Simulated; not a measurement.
# Ni4As4Cu4, PBE with spin-orbit coupling: a self-consistent calculation at fixed positions

Program: an electronic-structure code (development build), plane waves with its own PAW datasets. The cell is a known structure type with other elements put in, at an estimated volume. It was generated, and needn't be a real material.

## Input

Lengths are in Å, energies in eV and positions fractional. Keys for the starting density, mixing and convergence are left out.

```yaml
crystal:
  lattice:
    - [5.364893, 0.0, 0.0]
    - [0.0, 5.364893, 0.0]
    - [0.0, 0.0, 5.364893]
  atoms:
    - { symbol: Ni, position: [0.0001, 0.0001, 0.0001] }
    - { symbol: Ni, position: [0.4999, 0.9999, 0.5001] }
    - { symbol: Ni, position: [0.5001, 0.4999, 0.9999] }
    - { symbol: Ni, position: [0.9999, 0.5001, 0.4999] }
    - { symbol: As, position: [0.6208, 0.6208, 0.6208] }
    - { symbol: As, position: [0.8792, 0.3792, 0.1208] }
    - { symbol: As, position: [0.1208, 0.8792, 0.3792] }
    - { symbol: As, position: [0.3792, 0.1208, 0.8792] }
    - { symbol: Cu, position: [0.3789, 0.3789, 0.3789] }
    - { symbol: Cu, position: [0.1211, 0.6211, 0.8789] }
    - { symbol: Cu, position: [0.8789, 0.1211, 0.6211] }
    - { symbol: Cu, position: [0.6211, 0.8789, 0.1211] }
kpoints:
  mp_grid: { grid: [4, 4, 4], shift: [0.0, 0.0, 0.0] }
magnetization:
  noncollinear: true
  spin_orbit: true
scf:
  occupations: { method: fermi_dirac }
hamiltonian:
  pseudopotentials: { kind: paw_fr }
  xc: pbe
basis:
  ecutwfc: 420
```

## Result

- Free energy: -69281.4352 eV per cell, -5773.4529 eV per atom (its zero depends on the PAW datasets)
- Energy extrapolated to zero smearing: -69281.3096 eV per cell
- Valence electrons: 208
- k-points at the start of the run: 11
- Spin: spinor wavefunctions, with every site's spin moment under 0.01 μB

Electrons near each atom are the smooth valence density's integral over a sphere (radii in Å: Ni 1.38, As 1.40, Cu 1.40). The spheres may overlap, only waves up to 11 Å⁻¹ are summed, and the values aren't ionic charges.

| Atom | Electrons |
|---|---|
| Ni 1 | 18.48 |
| Ni 2 | 18.48 |
| Ni 3 | 18.48 |
| Ni 4 | 18.48 |
| As 5 | 14.50 |
| As 6 | 14.50 |
| As 7 | 14.50 |
| As 8 | 14.50 |
| Cu 9 | 18.97 |
| Cu 10 | 18.97 |
| Cu 11 | 18.97 |
| Cu 12 | 18.97 |

Long-wave Fourier components of the smooth valence density, as its integral over the cell times exp(-iG·r), in electrons:

| h k l | d, Å | Re | Im |
|---|---|---|---|
| 0 1 1 | 3.794 | 0.00 | 8.88 |
| 0 1 -1 | 3.794 | 0.00 | 8.88 |
| 1 0 1 | 3.794 | 0.00 | 8.88 |
| 1 0 -1 | 3.794 | 0.00 | -8.88 |
| 1 1 0 | 3.794 | 0.00 | 8.88 |
| 1 -1 0 | 3.794 | 0.00 | 8.88 |
| 1 1 1 | 3.097 | 17.3 | 5.95 |
| 1 1 -1 | 3.097 | 17.3 | -5.95 |
| 1 -1 1 | 3.097 | 17.3 | -5.95 |
| 1 -1 -1 | 3.097 | 17.3 | 5.95 |
| 0 0 2 | 2.682 | 56.3 | 0.00 |
| 0 2 0 | 2.682 | 56.3 | 0.00 |
| 2 0 0 | 2.682 | 56.3 | 0.00 |
| 0 1 2 | 2.399 | 0.00 | -13.0 |

This state isn't known to be the ground state.
